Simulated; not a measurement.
# Si2Cu2Lu2, r2SCAN: a self-consistent calculation at fixed positions

Program: an electronic-structure code (development build), plane waves with its own PAW datasets. The cell is a slab in vacuum. It was generated, and needn't be a real material.

## Input

Lengths are in Å, energies in eV and positions fractional. Keys for the starting density, mixing and convergence are left out.

```yaml
crystal:
  lattice:
    - [3.90298, 0.0, 0.0]
    - [0.171887, 6.933923, 0.0]
    - [0.0, 0.0, 19.36996422]
  atoms:
    - { symbol: Si, position: [0.741126, 0.759887, 0.55880662] }
    - { symbol: Si, position: [0.758087, 0.251809, 0.43967978] }
    - { symbol: Cu, position: [0.774463, 0.25002, 0.56117627] }
    - { symbol: Cu, position: [0.754297, 0.748186, 0.43882373] }
    - { symbol: Lu, position: [0.246803, 0.00855, 0.49597673] }
    - { symbol: Lu, position: [0.240249, 0.505191, 0.49408274] }
kpoints:
  mp_grid: { grid: [5, 3, 1], shift: [0.0, 0.5, 0.0] }
magnetization:
  spin_polarized: false
scf:
  occupations: { method: fermi_dirac }
  lower_state_search: "off"
hamiltonian:
  pseudopotentials: { kind: paw }
  xc: r2scan
efield:
  axis: 3
  dipole_correction: true
basis:
  ecutwfc: 500
```

## Result

- Free energy: -44025.1169 eV per cell, -7337.5195 eV per atom (its zero depends on the PAW datasets)
- Energy extrapolated to zero smearing: -44025.0454 eV per cell
- Valence electrons: 96
- k-points at the start of the run: 8
- Spin: not polarised

Electrons near each atom are the smooth valence density's integral over a sphere (radii in Å: Si 1.40, Cu 1.40, Lu 1.40). The spheres may overlap, only waves up to 11 Å⁻¹ are summed, and the values aren't ionic charges.

| Atom | Electrons |
|---|---|
| Si 1 | 3.16 |
| Si 2 | 3.25 |
| Cu 3 | 18.41 |
| Cu 4 | 18.48 |
| Lu 5 | 22.90 |
| Lu 6 | 22.88 |

Long-wave Fourier components of the smooth valence density, as its integral over the cell times exp(-iG·r), in electrons:

| h k l | d, Å | Re | Im |
|---|---|---|---|
| 0 0 1 | 19.370 | -91.6 | -1.58 |
| 0 0 2 | 9.685 | 79.3 | 3.03 |
| 0 1 0 | 6.934 | -0.06 | -0.49 |
| 0 1 1 | 6.528 | 11.0 | 0.91 |
| 0 1 -1 | 6.528 | -10.9 | 0.05 |
| 0 0 3 | 6.457 | -62.2 | -4.28 |
| 0 1 2 | 5.638 | -20.3 | -1.25 |
| 0 1 -2 | 5.638 | 20.2 | 0.36 |
| 0 0 4 | 4.843 | 43.7 | 5.29 |
| 0 1 3 | 4.725 | 26.3 | 1.49 |
| 0 1 -3 | 4.725 | -26.3 | -0.69 |
| 0 1 4 | 3.970 | -28.2 | -1.62 |
| 0 1 -4 | 3.970 | 28.4 | 0.92 |
| 1 0 0 | 3.902 | 4.51 | -3.23 |

This state isn't known to be the ground state.
